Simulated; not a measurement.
# CdBr2, HSE06 with spin-orbit coupling: a self-consistent calculation at fixed positions

Program: an electronic-structure code (development build), plane waves with its own PAW datasets. The cell is strained, with displaced atoms. It was generated, and needn't be a real material.

## Input

Lengths are in Å, energies in eV and positions fractional. Keys for the starting density, mixing and convergence are left out.

```yaml
crystal:
  lattice:
    - [1.942824, 3.371413, 0.014828]
    - [-1.94123, 3.370493, 0.009415]
    - [0.007997, -2.225246, 6.132518]
  atoms:
    - { symbol: Cd, position: [0.060143, 0.9864, 0.994292] }
    - { symbol: Br, position: [0.261015, 0.196443, 0.730175] }
    - { symbol: Br, position: [0.770531, 0.820833, 0.298576] }
kpoints:
  mp_grid: { grid: [3, 3, 2], shift: [0, 0, 0] }
magnetization:
  noncollinear: true
  spin_orbit: true
scf:
  occupations: { method: fermi_dirac }
hamiltonian:
  pseudopotentials: { kind: paw_fr }
  xc: hse06
basis:
  ecutwfc: 420
```

## Result

The hybrid ran on the mesh above. Its free energy and density were then corrected to a 5×5×3 mesh, by adding the change that a PBE run showed between the two meshes.

- Free energy: -13828.3334 eV per cell, -4609.4445 eV per atom (its zero depends on the PAW datasets)
- Valence electrons: 34
- k-points at the start of the run: 10
- Spin: spinor wavefunctions, with every site's spin moment under 0.01 μB

Electrons near each atom are the smooth valence density's integral over a sphere (radii in Å: Cd 1.40, Br 1.40). The spheres may overlap, only waves up to 11 Å⁻¹ are summed, and the values aren't ionic charges.

| Atom | Electrons |
|---|---|
| Cd 1 | 18.54 |
| Br 2 | 6.12 |
| Br 3 | 6.07 |

Long-wave Fourier components of the smooth valence density, as its integral over the cell times exp(-iG·r), in electrons:

| h k l | d, Å | Re | Im |
|---|---|---|---|
| 0 0 1 | 6.141 | 15.4 | 0.80 |
| 1 0 0 | 3.315 | 13.4 | -5.27 |
| 1 1 -1 | 3.312 | 12.1 | -4.51 |
| 0 1 0 | 3.311 | 16.7 | 1.08 |
| 1 1 0 | 3.173 | 7.58 | -3.13 |
| 0 1 -1 | 3.159 | 7.73 | 0.46 |
| 1 0 -1 | 3.155 | 6.53 | -5.56 |
| 0 0 2 | 3.070 | 8.17 | 2.00 |
| 1 0 1 | 2.725 | 16.3 | -5.08 |
| 0 1 1 | 2.718 | 16.3 | 0.98 |
| 1 1 -2 | 2.711 | 16.3 | -4.34 |
| 1 1 1 | 2.496 | 13.4 | -3.49 |
| 0 1 -2 | 2.483 | 11.7 | 0.17 |
| 1 0 -2 | 2.478 | 11.8 | -4.96 |

This state isn't known to be the ground state.
